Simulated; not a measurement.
# KF6Nb, PBE with spin-orbit coupling: a self-consistent calculation at fixed positions

Program: an electronic-structure code (development build), plane waves with its own PAW datasets. The cell is a known structure type with other elements put in, then strained and with its atoms displaced. It was generated, and needn't be a real material.

## Input

Lengths are in Å, energies in eV and positions fractional. Keys for the starting density, mixing and convergence are left out.

```yaml
crystal:
  lattice:
    - [3.95369, 2.282032, 2.70096]
    - [-4.026627, 2.334985, 2.762203]
    - [0.00939, -4.615552, 2.730359]
  atoms:
    - { symbol: K, position: [0.98501, 0.028039, 0.969532] }
    - { symbol: F, position: [0.199385, 0.598439, 0.325942] }
    - { symbol: F, position: [0.286754, 0.209371, 0.562488] }
    - { symbol: F, position: [0.579827, 0.289589, 0.211285] }
    - { symbol: F, position: [0.804558, 0.436364, 0.725453] }
    - { symbol: F, position: [0.702376, 0.800016, 0.423927] }
    - { symbol: F, position: [0.414668, 0.708048, 0.798299] }
    - { symbol: Nb, position: [0.491999, 0.515808, 0.503049], spin: 1, spin_axis: [0.00175, -0.86068, 0.50914] }
kpoints:
  mp_grid: { grid: [4, 4, 4], shift: [0.5, 0.0, 0.0] }
magnetization:
  noncollinear: true
  spin_orbit: true
scf:
  occupations: { method: cold, width: 0.2319 }
hamiltonian:
  pseudopotentials: { kind: paw_fr }
  xc: pbe
basis:
  ecutwfc: 420
```

## Result

- Free energy: -10949.6817 eV per cell, -1368.7102 eV per atom (its zero depends on the PAW datasets)
- Energy extrapolated to zero smearing: -10949.6817 eV per cell
- Valence electrons: 64
- k-points at the start of the run: 64
- Spin: spinor wavefunctions, with every site's spin moment under 0.01 μB

Electrons near each atom are the smooth valence density's integral over a sphere (radii in Å: K 1.40, F 0.96, Nb 1.40). The spheres may overlap, only waves up to 11 Å⁻¹ are summed, and the values aren't ionic charges.

| Atom | Electrons |
|---|---|
| K 1 | 7.76 |
| F 2 | 6.73 |
| F 3 | 6.70 |
| F 4 | 6.68 |
| F 5 | 6.68 |
| F 6 | 6.71 |
| F 7 | 6.72 |
| Nb 8 | 12.02 |

Long-wave Fourier components of the smooth valence density, as its integral over the cell times exp(-iG·r), in electrons:

| h k l | d, Å | Re | Im |
|---|---|---|---|
| 0 1 0 | 5.337 | -13.8 | 0.76 |
| 0 0 1 | 5.288 | -15.2 | 1.61 |
| 1 0 0 | 5.232 | -13.2 | -0.12 |
| 0 1 -1 | 4.019 | 14.2 | -1.97 |
| 1 -1 0 | 3.990 | 12.3 | 2.56 |
| 1 0 -1 | 3.973 | 13.2 | 1.01 |
| 0 1 1 | 3.539 | 11.6 | -2.87 |
| 1 1 0 | 3.526 | 11.8 | -0.99 |
| 1 0 1 | 3.509 | 11.8 | 4.50 |
| 1 1 -1 | 3.189 | -8.47 | -2.35 |
| 1 -1 1 | 3.185 | -9.84 | 0.36 |
| 1 -1 -1 | 3.184 | -7.43 | -1.77 |
| 1 1 1 | 2.731 | 26.1 | -1.24 |
| 0 2 0 | 2.669 | -2.39 | -3.48 |

This state isn't known to be the ground state.
